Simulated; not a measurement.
# K2SnCl6, PBE: a self-consistent calculation at fixed positions

Program: an electronic-structure code (development build), plane waves with its own PAW datasets. The cell is strained, with displaced atoms. It was generated, and needn't be a real material.

## Input

Lengths are in Å, energies in eV and positions fractional. Keys for the starting density, mixing and convergence are left out.

```yaml
crystal:
  lattice:
    - [0.0564, 4.839602, 4.869005]
    - [5.016643, 0.016497, 4.908909]
    - [4.95885, 4.821713, 0.07429]
  atoms:
    - { symbol: K, position: [0.254132, 0.26019, 0.239212], spin: 0.1111 }
    - { symbol: K, position: [0.760466, 0.741526, 0.746251], spin: 0.1111 }
    - { symbol: Sn, position: [0.01092, 0.99322, 0.001191], spin: 0.1111 }
    - { symbol: Cl, position: [0.761915, 0.24191, 0.242258], spin: 0.1111 }
    - { symbol: Cl, position: [0.240778, 0.75354, 0.249891], spin: 0.1111 }
    - { symbol: Cl, position: [0.25442, 0.748069, 0.752284], spin: 0.1111 }
    - { symbol: Cl, position: [0.769587, 0.233422, 0.759751], spin: 0.1111 }
    - { symbol: Cl, position: [0.242054, 0.250997, 0.746253], spin: 0.1111 }
    - { symbol: Cl, position: [0.753575, 0.751662, 0.242909], spin: 0.1111 }
kpoints:
  mp_grid: { grid: [3, 3, 3], shift: [0.0, 0.5, 0.0] }
magnetization:
  spin_polarized: true
scf:
  occupations: { method: fermi_dirac, width: 0.0324 }
hamiltonian:
  pseudopotentials: { kind: paw }
  xc: pbe
basis:
  ecutwfc: 420
total_charge: 1.0
```

## Result

- Free energy: -15592.0555 eV per cell, -1732.4506 eV per atom (its zero depends on the PAW datasets)
- Energy extrapolated to zero smearing: -15592.0420 eV per cell
- Valence electrons: 73
- k-points at the start of the run: 14
- Spin: collinear, with every site's spin moment under 0.01 μB

Electrons near each atom are the smooth valence density's integral over a sphere (radii in Å: K 1.40, Sn 1.40, Cl 1.28). The spheres may overlap, only waves up to 11 Å⁻¹ are summed, and the values aren't ionic charges.

| Atom | Electrons |
|---|---|
| K 1 | 7.78 |
| K 2 | 7.78 |
| Sn 3 | 12.47 |
| Cl 4 | 6.16 |
| Cl 5 | 6.21 |
| Cl 6 | 6.15 |
| Cl 7 | 6.19 |
| Cl 8 | 6.17 |
| Cl 9 | 6.15 |

Long-wave Fourier components of the smooth valence density, as its integral over the cell times exp(-iG·r), in electrons:

| h k l | d, Å | Re | Im |
|---|---|---|---|
| 1 1 1 | 5.687 | 13.1 | -0.38 |
| 0 1 0 | 5.661 | 11.6 | 0.52 |
| 1 0 0 | 5.602 | 13.4 | -0.83 |
| 0 0 1 | 5.574 | 12.6 | -0.07 |
| 0 1 1 | 4.958 | 7.93 | -0.31 |
| 1 1 0 | 4.851 | 7.87 | 0.24 |
| 1 0 1 | 4.822 | 7.88 | -0.01 |
| 1 2 1 | 3.509 | 11.9 | -0.39 |
| 1 -1 0 | 3.458 | 11.9 | 0.02 |
| 1 1 2 | 3.456 | 11.9 | 1.00 |
| 2 1 1 | 3.432 | 11.9 | -1.94 |
| 1 0 -1 | 3.428 | 11.8 | -0.86 |
| 0 1 -1 | 3.408 | 11.8 | -0.24 |
| 1 2 2 | 2.997 | 7.28 | -0.03 |

This state isn't known to be the ground state.
